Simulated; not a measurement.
# N4W4, a composed functional: a self-consistent calculation at fixed positions

Program: an electronic-structure code (development build), plane waves with its own PAW datasets. The cell is strained, with displaced atoms. It was generated, and needn't be a real material.

## Input

Lengths are in Å, energies in eV and positions fractional. Keys for the starting density, mixing and convergence are left out.

```yaml
crystal:
  lattice:
    - [4.127443, 0.122856, -0.058477]
    - [0.122856, 4.174927, 0.024468]
    - [-0.058477, 0.024468, 4.047539]
  atoms:
    - { symbol: "N", position: [0.505648, 0.996093, 0.995918] }
    - { symbol: "N", position: [0.984652, 0.00639, 0.506943] }
    - { symbol: "N", position: [0.995986, 0.488059, 0.98061] }
    - { symbol: "N", position: [0.51489, 0.470235, 0.50695] }
    - { symbol: W, position: [0.985892, 0.011685, 0.97493] }
    - { symbol: W, position: [0.997405, 0.481992, 0.498808] }
    - { symbol: W, position: [0.488623, 0.479344, 0.001605] }
    - { symbol: W, position: [0.486508, 0.02591, 0.485226] }
kpoints:
  mp_grid: { grid: [5, 4, 5], shift: [0.0, 0.0, 0.0] }
magnetization:
  spin_polarized: false
scf:
  occupations: { method: gaussian, width: 0.0816 }
  lower_state_search: "off"
hamiltonian:
  pseudopotentials: { kind: paw }
  xc: { exchange: r2scan, correlation: pbesol }
basis:
  ecutwfc: 500
```

## Result

- Free energy: -43177.7385 eV per cell, -5397.2173 eV per atom (its zero depends on the PAW datasets)
- Energy extrapolated to zero smearing: -43177.7322 eV per cell
- Valence electrons: 76
- k-points at the start of the run: 51
- Spin: not polarised

Electrons near each atom are the smooth valence density's integral over a sphere (radii in Å: N 1.02, W 1.40). The spheres may overlap, only waves up to 11 Å⁻¹ are summed, and the values aren't ionic charges.

| Atom | Electrons |
|---|---|
| N 1 | 5.55 |
| N 2 | 5.59 |
| N 3 | 5.57 |
| N 4 | 5.63 |
| W 5 | 13.73 |
| W 6 | 13.70 |
| W 7 | 13.64 |
| W 8 | 13.79 |

Long-wave Fourier components of the smooth valence density, as the integral over the cell of the density times exp(-iG·r), in electrons:

| h k l | d, Å | Re | Im |
|---|---|---|---|
| 0 1 0 | 4.169 | 0.05 | -5.92 |
| 1 0 0 | 4.121 | 0.03 | 0.50 |
| 0 0 1 | 4.046 | -0.10 | 1.39 |
| 1 1 0 | 3.022 | -0.07 | 1.47 |
| 1 0 -1 | 2.930 | 0.04 | -1.97 |
| 0 1 1 | 2.923 | 0.04 | 1.42 |
| 0 1 -1 | 2.885 | -0.01 | 0.85 |
| 1 -1 0 | 2.847 | 0.01 | -0.43 |
| 1 0 1 | 2.846 | -0.39 | 2.34 |
| 1 1 -1 | 2.435 | 11.0 | -0.42 |
| 1 1 1 | 2.408 | 10.8 | 2.05 |
| 1 -1 -1 | 2.361 | 10.6 | 0.93 |
| 1 -1 1 | 2.297 | 9.44 | 3.08 |
| 0 2 0 | 2.085 | 25.7 | 1.18 |

This state isn't known to be the ground state.
